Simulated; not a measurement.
# SnSe4Cu2Zn, PBE: a self-consistent calculation at fixed positions

Program: an electronic-structure code (development build), plane waves with its own PAW datasets. The cell is strained, with displaced atoms. It was generated, and needn't be a real material.

## Input

Lengths are in Å, energies in eV and positions fractional. Keys for the starting density, mixing and convergence are left out.

```yaml
crystal:
  lattice:
    - [-0.032753, 5.757486, 0.012521]
    - [5.700396, -0.032753, -0.018438]
    - [2.852196, 2.849887, -5.656468]
  atoms:
    - { symbol: Sn, position: [0.504736, 0.502911, 0.997554] }
    - { symbol: Se, position: [0.625209, 0.645137, 0.268721] }
    - { symbol: Se, position: [0.369435, 0.897122, 0.734051] }
    - { symbol: Se, position: [0.122098, 0.088746, 0.262396] }
    - { symbol: Se, position: [0.89156, 0.371637, 0.751981] }
    - { symbol: Cu, position: [0.747314, 0.239634, 0.499661] }
    - { symbol: Cu, position: [0.233712, 0.747382, 0.518572] }
    - { symbol: Zn, position: [0.999109, 0.996327, 0.001536] }
kpoints:
  mp_grid: { grid: [4, 4, 3], shift: [0.5, 0.0, 0.5] }
magnetization:
  spin_polarized: false
scf:
  occupations: { method: fermi_dirac }
  lower_state_search: "off"
hamiltonian:
  pseudopotentials: { kind: paw }
  xc: pbe
basis:
  ecutwfc: 420
```

## Result

- Free energy: -44472.7419 eV per cell, -5559.0927 eV per atom (its zero depends on the PAW datasets)
- Energy extrapolated to zero smearing: -44472.7295 eV per cell
- Valence electrons: 128
- k-points at the start of the run: 24
- Spin: not polarised

Electrons near each atom are the smooth valence density's integral over a sphere (radii in Å: Sn 1.40, Se 1.40, Cu 1.40, Zn 1.40). The spheres may overlap, only waves up to 11 Å⁻¹ are summed, and the values aren't ionic charges.

| Atom | Electrons |
|---|---|
| Sn 1 | 12.23 |
| Se 2 | 15.11 |
| Se 3 | 15.16 |
| Se 4 | 15.15 |
| Se 5 | 15.16 |
| Cu 6 | 18.46 |
| Cu 7 | 18.71 |
| Zn 8 | 11.42 |

Long-wave Fourier components of the smooth valence density, as its integral over the cell times exp(-iG·r), in electrons:

| h k l | d, Å | Re | Im |
|---|---|---|---|
| 0 0 1 | 5.653 | -16.6 | 2.11 |
| 1 0 0 | 5.139 | 2.17 | -0.72 |
| 1 0 1 | 5.121 | 2.74 | 1.96 |
| 0 1 1 | 5.103 | 0.46 | -3.31 |
| 0 1 0 | 5.077 | 4.78 | 2.42 |
| 1 -1 0 | 4.074 | -13.0 | -2.57 |
| 1 1 1 | 4.028 | -12.5 | -1.84 |
| 1 -1 -1 | 3.317 | 46.8 | 47.7 |
| 1 -1 1 | 3.293 | 46.2 | -46.5 |
| 1 1 2 | 3.283 | 50.8 | 44.6 |
| 1 1 0 | 3.278 | 46.8 | -42.6 |
| 1 0 -1 | 3.160 | -2.81 | -0.18 |
| 0 1 2 | 3.153 | 1.18 | -3.79 |
| 1 0 2 | 3.147 | -5.92 | 2.09 |

This state isn't known to be the ground state.
